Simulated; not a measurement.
# TeSi, r2SCAN0: a self-consistent calculation at fixed positions

Program: an electronic-structure code (development build), plane waves with its own PAW datasets. The cell is a known structure type with other elements put in, at an estimated volume. It was generated, and needn't be a real material.

## Input

Lengths are in Å, energies in eV and positions fractional. Keys for the starting density, mixing and convergence are left out.

```yaml
crystal:
  lattice:
    - [3.441624, 0.0, 0.0]
    - [0.0, 3.441624, 0.0]
    - [0.0, 0.0, 3.441624]
  atoms:
    - { symbol: Te, position: [0.5, 0.5, 0.5] }
    - { symbol: Si, position: [0.0, 0.0, 0.0] }
kpoints:
  mp_grid: { grid: [3, 3, 3], shift: [0, 0, 0] }
magnetization:
  spin_polarized: false
scf:
  occupations: { method: fermi_dirac, width: 0.1102 }
hamiltonian:
  pseudopotentials: { kind: paw }
  xc: r2scan0
basis:
  ecutwfc: 500
```

## Result

The hybrid ran on the mesh above. Its free energy and density were then corrected to a 5×5×5 mesh, by adding the change that an r2SCAN run showed between the two meshes.

- Free energy: -7631.9620 eV per cell, -3815.9810 eV per atom (its zero depends on the PAW datasets)
- Valence electrons: 20
- k-points at the start of the run: 4
- Spin: not polarised

Electrons near each atom are the smooth valence density's integral over a sphere (radii in Å: Te 1.40, Si 1.40). The spheres may overlap, only waves up to 11 Å⁻¹ are summed, and the values aren't ionic charges.

| Atom | Electrons |
|---|---|
| Te 1 | 14.06 |
| Si 2 | 2.98 |

Long-wave Fourier components of the smooth valence density, as its integral over the cell times exp(-iG·r), in electrons:

| h k l | d, Å | Re | Im |
|---|---|---|---|
| 0 0 1 | 3.442 | -9.00 | 0.00 |
| 0 1 0 | 3.442 | -9.00 | 0.00 |
| 1 0 0 | 3.442 | -9.00 | 0.00 |
| 0 1 1 | 2.434 | 7.96 | 0.00 |
| 0 1 -1 | 2.434 | 7.96 | 0.00 |
| 1 0 1 | 2.434 | 7.96 | 0.00 |
| 1 0 -1 | 2.434 | 7.96 | 0.00 |
| 1 1 0 | 2.434 | 7.96 | 0.00 |
| 1 -1 0 | 2.434 | 7.96 | 0.00 |
| 1 1 1 | 1.987 | -5.93 | 0.00 |
| 1 1 -1 | 1.987 | -5.93 | 0.00 |
| 1 -1 1 | 1.987 | -5.93 | 0.00 |
| 1 -1 -1 | 1.987 | -5.93 | 0.00 |
| 0 0 2 | 1.721 | 4.63 | 0.00 |

A later search on this cell and these settings reached a state 13 meV per atom lower, so the state above isn't the ground state.
